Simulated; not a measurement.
# F6AgCs2, a composed functional: a self-consistent calculation at fixed positions

Program: an electronic-structure code (development build), plane waves with its own PAW datasets. The cell is a crystal's, with a point defect. It was generated, and needn't be a real material.

## Input

Lengths are in Å, energies in eV and positions fractional. Keys for the starting density, mixing and convergence are left out.

```yaml
crystal:
  lattice:
    - [0.002107, 4.635298, 4.641185]
    - [4.646793, -0.004235, 4.647526]
    - [4.637873, 4.63272, 0.004685]
  atoms:
    - { symbol: F, position: [0.773002, 0.226065, 0.227709] }
    - { symbol: F, position: [0.235102, 0.775455, 0.222979] }
    - { symbol: F, position: [0.21864, 0.775391, 0.781878] }
    - { symbol: F, position: [0.777272, 0.227132, 0.770968] }
    - { symbol: F, position: [0.22461, 0.232545, 0.76731] }
    - { symbol: F, position: [0.768151, 0.765064, 0.230596] }
    - { symbol: Ag, position: [0.995243, 0.995867, 0.005793] }
    - { symbol: Cs, position: [0.255347, 0.259026, 0.250046] }
    - { symbol: Cs, position: [0.74866, 0.745948, 0.755375] }
kpoints:
  mp_grid: { grid: [4, 4, 4], shift: [0.0, 0.0, 0.5] }
magnetization:
  spin_polarized: false
scf:
  occupations: { method: gaussian, width: 0.0321 }
  lower_state_search: "off"
hamiltonian:
  pseudopotentials: { kind: paw }
  xc: { exchange: { rpbe: 0.27, rpw86: 0.73 }, correlation: lda }
total_charge: 1
basis:
  ecutwfc: 420
```

## Result

- Free energy: -24174.0368 eV per cell, -2686.0041 eV per atom (its zero depends on the PAW datasets)
- Energy extrapolated to zero smearing: -24174.0368 eV per cell
- Valence electrons: 78
- k-points at the start of the run: 32
- Spin: not polarised

Electrons near each atom are the smooth valence density's integral over a sphere (radii in Å: F 0.96, Ag 1.40, Cs 1.40). The spheres may overlap, only waves up to 11 Å⁻¹ are summed, and the values aren't ionic charges.

| Atom | Electrons |
|---|---|
| F 1 | 6.53 |
| F 2 | 6.52 |
| F 3 | 6.53 |
| F 4 | 6.52 |
| F 5 | 6.50 |
| F 6 | 6.51 |
| Ag 7 | 17.80 |
| Cs 8 | 6.65 |
| Cs 9 | 6.65 |

Long-wave Fourier components of the smooth valence density, as its integral over the cell times exp(-iG·r), in electrons:

| h k l | d, Å | Re | Im |
|---|---|---|---|
| 0 1 0 | 5.365 | 20.8 | 0.40 |
| 1 1 1 | 5.359 | 21.8 | 0.27 |
| 1 0 0 | 5.355 | 21.4 | 0.51 |
| 0 0 1 | 5.351 | 21.8 | -0.60 |
| 1 1 0 | 4.642 | 17.4 | 0.47 |
| 0 1 1 | 4.641 | 17.7 | 0.93 |
| 1 0 1 | 4.636 | 17.5 | 0.78 |
| 1 2 1 | 3.286 | 9.52 | -0.59 |
| 1 -1 0 | 3.283 | 9.77 | 0.25 |
| 0 1 -1 | 3.281 | 9.47 | 1.39 |
| 2 1 1 | 3.280 | 9.50 | 0.51 |
| 1 0 -1 | 3.278 | 9.69 | -0.54 |
| 1 1 2 | 3.278 | 9.72 | 0.34 |
| 0 2 1 | 2.802 | 9.70 | 0.39 |

This state isn't known to be the ground state.
